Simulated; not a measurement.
# CdTe, r2SCAN: a self-consistent calculation at fixed positions

Program: an electronic-structure code (development build), plane waves with its own PAW datasets. The cell is a known structure type with other elements put in, then strained and with its atoms displaced. It was generated, and needn't be a real material.

## Input

Lengths are in Å, energies in eV and positions fractional. Keys for the starting density, mixing and convergence are left out.

```yaml
crystal:
  lattice:
    - [-0.060802, 3.332973, 3.133345]
    - [3.214554, -0.028124, 3.100667]
    - [3.166501, 3.252242, 0.019929]
  atoms:
    - { symbol: Cd, position: [0.829235, 0.996736, 0.123373] }
    - { symbol: Te, position: [0.445098, 0.602143, 0.467626] }
kpoints:
  mp_grid: { grid: [5, 5, 5], shift: [0.0, 0.5, 0.0] }
magnetization:
  spin_polarized: false
scf:
  occupations: { method: fermi_dirac }
  lower_state_search: "off"
hamiltonian:
  pseudopotentials: { kind: paw }
  xc: r2scan
basis:
  ecutwfc: 500
```

## Result

- Free energy: -15263.0243 eV per cell, -7631.5122 eV per atom (its zero depends on the PAW datasets)
- Energy extrapolated to zero smearing: -15263.0206 eV per cell
- Valence electrons: 36
- k-points at the start of the run: 63
- Spin: not polarised

Electrons near each atom are the smooth valence density's integral over a sphere (radii in Å: Cd 1.40, Te 1.40). The spheres may overlap, only waves up to 11 Å⁻¹ are summed, and the values aren't ionic charges.

| Atom | Electrons |
|---|---|
| Cd 1 | 18.68 |
| Te 2 | 14.20 |

Long-wave Fourier components of the smooth valence density, as its integral over the cell times exp(-iG·r), in electrons:

| h k l | d, Å | Re | Im |
|---|---|---|---|
| 1 0 0 | 3.770 | -3.33 | 9.63 |
| 0 1 0 | 3.719 | 6.24 | 7.01 |
| 1 1 1 | 3.680 | 3.29 | 5.78 |
| 0 0 1 | 3.649 | -0.03 | -12.8 |
| 1 0 1 | 3.305 | 22.2 | 9.45 |
| 0 1 1 | 3.220 | 19.2 | -13.8 |
| 1 1 0 | 3.107 | 15.5 | 9.41 |
| 1 -1 0 | 2.345 | 9.47 | 15.6 |
| 2 1 1 | 2.282 | 8.68 | 12.4 |
| 1 1 2 | 2.269 | 16.5 | -3.96 |
| 0 1 -1 | 2.245 | 12.0 | 2.45 |
| 1 0 -1 | 2.240 | 3.86 | 11.1 |
| 1 2 1 | 2.232 | 15.0 | -1.05 |
| 2 0 1 | 2.005 | -1.95 | 4.55 |

This state isn't known to be the ground state.
